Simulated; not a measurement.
# Sm3CeAs4Se4, a composed functional: a self-consistent calculation at fixed positions

Program: an electronic-structure code (development build), plane waves with its own PAW datasets. The cell is a crystal's, with a point defect. It was generated, and needn't be a real material.

## Input

Lengths are in Å, energies in eV and positions fractional. Keys for the starting density, mixing and convergence are left out.

```yaml
crystal:
  lattice:
    - [7.40791, -0.138553, 0.079443]
    - [-0.074244, 3.916325, 0.100317]
    - [0.10419, 0.245528, 9.849133]
  atoms:
    - { symbol: Sm, position: [0.236286, 0.259109, 0.342192] }
    - { symbol: Ce, position: [0.274887, 0.781794, 0.858273] }
    - { symbol: Sm, position: [0.731467, 0.321995, 0.182207] }
    - { symbol: Sm, position: [0.760183, 0.702763, 0.674226] }
    - { symbol: As, position: [0.086285, 0.279904, 0.049088] }
    - { symbol: As, position: [0.391207, 0.751177, 0.538174] }
    - { symbol: As, position: [0.600239, 0.258789, 0.449377] }
    - { symbol: As, position: [0.895923, 0.746613, 0.948617] }
    - { symbol: Se, position: [0.091198, 0.280661, 0.647576] }
    - { symbol: Se, position: [0.399954, 0.777619, 0.161381] }
    - { symbol: Se, position: [0.584442, 0.284841, 0.851789] }
    - { symbol: Se, position: [0.901696, 0.793105, 0.346907] }
kpoints:
  mp_grid: { grid: [3, 5, 2], shift: [0.5, 0.0, 0.0] }
magnetization:
  spin_polarized: false
scf:
  occupations: { method: gaussian, width: 0.053 }
  lower_state_search: standard
hamiltonian:
  pseudopotentials: { kind: paw }
  xc: { exchange: r2scan, correlation: pbesol }
total_charge: -2
basis:
  ecutwfc: 500
```

## Result

- Free energy: -72803.9019 eV per cell, -6066.9918 eV per atom (its zero depends on the PAW datasets)
- Energy extrapolated to zero smearing: -72803.8900 eV per cell
- Valence electrons: 186
- k-points at the start of the run: 16
- Spin: not polarised

Electrons near each atom are the smooth valence density's integral over a sphere (radii in Å: Sm 1.40, Ce 1.40, As 1.40, Se 1.40). The spheres may overlap, only waves up to 11 Å⁻¹ are summed, and the values aren't ionic charges.

| Atom | Electrons |
|---|---|
| Sm 1 | 13.83 |
| Ce 2 | 9.37 |
| Sm 3 | 13.86 |
| Sm 4 | 13.85 |
| As 5 | 14.24 |
| As 6 | 14.18 |
| As 7 | 14.25 |
| As 8 | 14.24 |
| Se 9 | 15.17 |
| Se 10 | 15.26 |
| Se 11 | 15.31 |
| Se 12 | 15.26 |

Long-wave Fourier components of the smooth valence density, as its integral over the cell times exp(-iG·r), in electrons:

| h k l | d, Å | Re | Im |
|---|---|---|---|
| 0 0 1 | 9.838 | -3.07 | -6.33 |
| 1 0 0 | 7.402 | -0.36 | 4.20 |
| 1 0 1 | 5.981 | 7.26 | 3.50 |
| 1 0 -1 | 5.851 | 15.2 | 1.72 |
| 0 0 2 | 4.919 | 1.60 | 2.38 |
| 1 0 2 | 4.141 | -6.78 | -10.6 |
| 1 0 -2 | 4.055 | 9.62 | -4.00 |
| 0 1 0 | 3.910 | -9.83 | -3.63 |
| 2 0 0 | 3.701 | -3.30 | 1.67 |
| 0 1 1 | 3.699 | -6.63 | -4.23 |
| 0 1 -1 | 3.572 | 2.02 | 5.47 |
| 1 -1 0 | 3.514 | 3.86 | -6.63 |
| 2 0 1 | 3.490 | 23.1 | 5.79 |
| 2 0 -1 | 3.438 | -13.0 | -4.53 |

This state isn't known to be the ground state.
